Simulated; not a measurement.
# Sc2Cu2, HSE06: a self-consistent calculation at fixed positions

Program: an electronic-structure code (development build), plane waves with its own PAW datasets. The cell is strained, with displaced atoms. It was generated, and needn't be a real material.

## Input

Lengths are in Å, energies in eV and positions fractional. Keys for the starting density, mixing and convergence are left out.

```yaml
crystal:
  lattice:
    - [6.681055, -0.000529, -0.000429]
    - [-0.000265, 3.340555, 0.001311]
    - [-0.000214, 0.001311, 3.339331]
  atoms:
    - { symbol: Sc, position: [0.259958, 0.524693, 0.487313] }
    - { symbol: Sc, position: [0.749269, 0.552309, 0.476144] }
    - { symbol: Cu, position: [0.987356, 0.972451, 0.037135] }
    - { symbol: Cu, position: [0.531672, 0.958332, 0.971914] }
kpoints:
  mp_grid: { grid: [2, 3, 3], shift: [0, 0, 0] }
magnetization:
  spin_polarized: false
scf:
  occupations: { method: fermi_dirac, width: 0.1221 }
hamiltonian:
  pseudopotentials: { kind: paw }
  xc: hse06
basis:
  ecutwfc: 420
```

## Result

The hybrid ran on the mesh above. Its free energy and density were then corrected to a 3×5×5 mesh, by adding the change that a PBE run showed between the two meshes.

- Free energy: -17520.8055 eV per cell, -4380.2014 eV per atom (its zero depends on the PAW datasets)
- Valence electrons: 60
- k-points at the start of the run: 10
- Spin: not polarised

Electrons near each atom are the smooth valence density's integral over a sphere (radii in Å: Sc 1.40, Cu 1.40). The spheres may overlap, only waves up to 11 Å⁻¹ are summed, and the values aren't ionic charges.

| Atom | Electrons |
|---|---|
| Sc 1 | 9.32 |
| Sc 2 | 9.49 |
| Cu 3 | 18.51 |
| Cu 4 | 18.57 |

Long-wave Fourier components of the smooth valence density, as its integral over the cell times exp(-iG·r), in electrons:

| h k l | d, Å | Re | Im |
|---|---|---|---|
| 1 0 0 | 6.681 | -0.35 | 5.02 |
| 0 1 0 | 3.341 | 16.8 | 9.91 |
| 2 0 0 | 3.341 | 15.8 | -2.74 |
| 0 0 1 | 3.339 | 16.5 | -2.43 |
| 1 -1 0 | 2.988 | 2.93 | 5.43 |
| 1 1 0 | 2.988 | -1.06 | 2.87 |
| 1 0 -1 | 2.987 | 0.29 | 9.85 |
| 1 0 1 | 2.987 | 0.67 | -1.88 |
| 0 1 1 | 2.363 | 34.2 | 3.42 |
| 2 -1 0 | 2.362 | 32.5 | -6.27 |
| 2 1 0 | 2.362 | 34.2 | -0.46 |
| 2 0 -1 | 2.362 | 32.3 | -3.75 |
| 2 0 1 | 2.361 | 35.1 | -3.21 |
| 0 1 -1 | 2.361 | 33.7 | 2.76 |

This state isn't known to be the ground state.
